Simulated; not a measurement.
# Cs3Cl6Sc, r2SCAN: a self-consistent calculation at fixed positions

Program: an electronic-structure code (development build), plane waves with its own PAW datasets. The cell is strained, with displaced atoms. It was generated, and needn't be a real material.

## Input

Lengths are in Å, energies in eV and positions fractional. Keys for the starting density, mixing and convergence are left out.

```yaml
crystal:
  lattice:
    - [0.054018, 5.632032, 5.330929]
    - [5.402298, 0.082643, 5.302304]
    - [5.446526, 5.647635, 0.038415]
  atoms:
    - { symbol: Cs, position: [0.24957, 0.228506, 0.26924] }
    - { symbol: Cs, position: [0.7257, 0.76362, 0.759011] }
    - { symbol: Cs, position: [0.522396, 0.488799, 0.485184] }
    - { symbol: Cl, position: [0.221708, 0.78419, 0.742799] }
    - { symbol: Cl, position: [0.759219, 0.226172, 0.785672] }
    - { symbol: Cl, position: [0.784409, 0.219273, 0.238018] }
    - { symbol: Cl, position: [0.254971, 0.763991, 0.261437] }
    - { symbol: Cl, position: [0.755173, 0.782974, 0.234656] }
    - { symbol: Cl, position: [0.238453, 0.262626, 0.77773] }
    - { symbol: Sc, position: [0.009405, 0.989926, 0.993322] }
kpoints:
  mp_grid: { grid: [3, 3, 3], shift: [0.5, 0.5, 0.5] }
magnetization:
  spin_polarized: false
scf:
  occupations: { method: fermi_dirac }
  lower_state_search: "off"
hamiltonian:
  pseudopotentials: { kind: paw }
  xc: r2scan
basis:
  ecutwfc: 500
```

## Result

- Free energy: -25720.8215 eV per cell, -2572.0821 eV per atom (its zero depends on the PAW datasets)
- Energy extrapolated to zero smearing: -25720.8215 eV per cell
- Valence electrons: 80
- k-points at the start of the run: 14
- Spin: not polarised

Electrons near each atom are the smooth valence density's integral over a sphere (radii in Å: Cs 1.40, Cl 1.28, Sc 1.40). The spheres may overlap, only waves up to 11 Å⁻¹ are summed, and the values aren't ionic charges.

| Atom | Electrons |
|---|---|
| Cs 1 | 6.67 |
| Cs 2 | 6.67 |
| Cs 3 | 6.89 |
| Cl 4 | 6.26 |
| Cl 5 | 6.25 |
| Cl 6 | 6.28 |
| Cl 7 | 6.25 |
| Cl 8 | 6.29 |
| Cl 9 | 6.27 |
| Sc 10 | 9.35 |

Long-wave Fourier components of the smooth valence density, as its integral over the cell times exp(-iG·r), in electrons:

| h k l | d, Å | Re | Im |
|---|---|---|---|
| 1 1 1 | 6.332 | 1.97 | 0.29 |
| 0 0 1 | 6.273 | 4.71 | -0.43 |
| 1 0 0 | 6.251 | 4.62 | 0.29 |
| 0 1 0 | 6.208 | 8.52 | -0.02 |
| 1 0 1 | 5.598 | 14.5 | 2.19 |
| 0 1 1 | 5.397 | 14.2 | -1.33 |
| 1 1 0 | 5.297 | 14.3 | -0.72 |
| 1 1 2 | 3.920 | 11.6 | 0.70 |
| 2 1 1 | 3.871 | 11.4 | 3.60 |
| 1 -1 0 | 3.851 | 11.8 | 0.93 |
| 0 1 -1 | 3.824 | 11.5 | -0.29 |
| 1 2 1 | 3.784 | 11.5 | 2.95 |
| 1 0 -1 | 3.777 | 11.2 | 0.83 |
| 2 1 2 | 3.376 | -0.35 | 0.61 |

This state isn't known to be the ground state.
